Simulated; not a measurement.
# Ni3Ti, a composed functional: a self-consistent calculation at fixed positions

Program: an electronic-structure code (development build), plane waves with its own PAW datasets. The cell is a known structure type with other elements put in, at an estimated volume. It was generated, and needn't be a real material.

## Input

Lengths are in Å, energies in eV and positions fractional. Keys for the starting density, mixing and convergence are left out.

```yaml
crystal:
  lattice:
    - [3.583939, 0.0, 0.0]
    - [0.0, 3.583939, 0.0]
    - [0.0, 0.0, 3.583939]
  atoms:
    - { symbol: Ni, position: [0.0, 0.5, 0.5] }
    - { symbol: Ni, position: [0.5, 0.0, 0.5] }
    - { symbol: Ni, position: [0.5, 0.5, 0.0] }
    - { symbol: Ti, position: [0.0, 0.0, 0.0] }
kpoints:
  mp_grid: { grid: [3, 3, 3], shift: [0, 0, 0] }
magnetization:
  spin_polarized: false
scf:
  occupations: { method: cold, width: 0.0244 }
hamiltonian:
  pseudopotentials: { kind: paw }
  xc:
    exchange: pbe
    correlation: pbe
    exx: { coeff: 0.482, omega: 0.321 }
basis:
  ecutwfc: 420
```

## Result

The hybrid ran on the mesh above. Its free energy and density were then corrected to a 5×5×5 mesh, by adding the change that a PBE run showed between the two meshes.

- Free energy: -20007.7776 eV per cell, -5001.9444 eV per atom (its zero depends on the PAW datasets)
- Valence electrons: 66
- k-points at the start of the run: 4
- Spin: not polarised

Electrons near each atom are the smooth valence density's integral over a sphere (radii in Å: Ni 1.38, Ti 1.40). The spheres may overlap, only waves up to 11 Å⁻¹ are summed, and the values aren't ionic charges.

| Atom | Electrons |
|---|---|
| Ni 1 | 18.10 |
| Ni 2 | 18.10 |
| Ni 3 | 18.10 |
| Ti 4 | 11.06 |

Long-wave Fourier components of the smooth valence density, as the integral over the cell of the density times exp(-iG·r), in electrons:

| h k l | d, Å | Re | Im |
|---|---|---|---|
| 0 0 1 | 3.584 | -6.69 | 0.00 |
| 0 1 0 | 3.584 | -6.69 | 0.00 |
| 1 0 0 | 3.584 | -6.69 | 0.00 |
| 0 1 1 | 2.534 | -6.40 | 0.00 |
| 0 1 -1 | 2.534 | -6.40 | 0.00 |
| 1 0 1 | 2.534 | -6.40 | 0.00 |
| 1 0 -1 | 2.534 | -6.40 | 0.00 |
| 1 1 0 | 2.534 | -6.40 | 0.00 |
| 1 -1 0 | 2.534 | -6.40 | 0.00 |
| 1 1 1 | 2.069 | 37.4 | 0.00 |
| 1 1 -1 | 2.069 | 37.4 | 0.00 |
| 1 -1 1 | 2.069 | 37.4 | 0.00 |
| 1 -1 -1 | 2.069 | 37.4 | 0.00 |
| 0 0 2 | 1.792 | 32.7 | 0.00 |

This state isn't known to be the ground state. Spin polarisation was switched off, and a magnetic state may lie much lower.
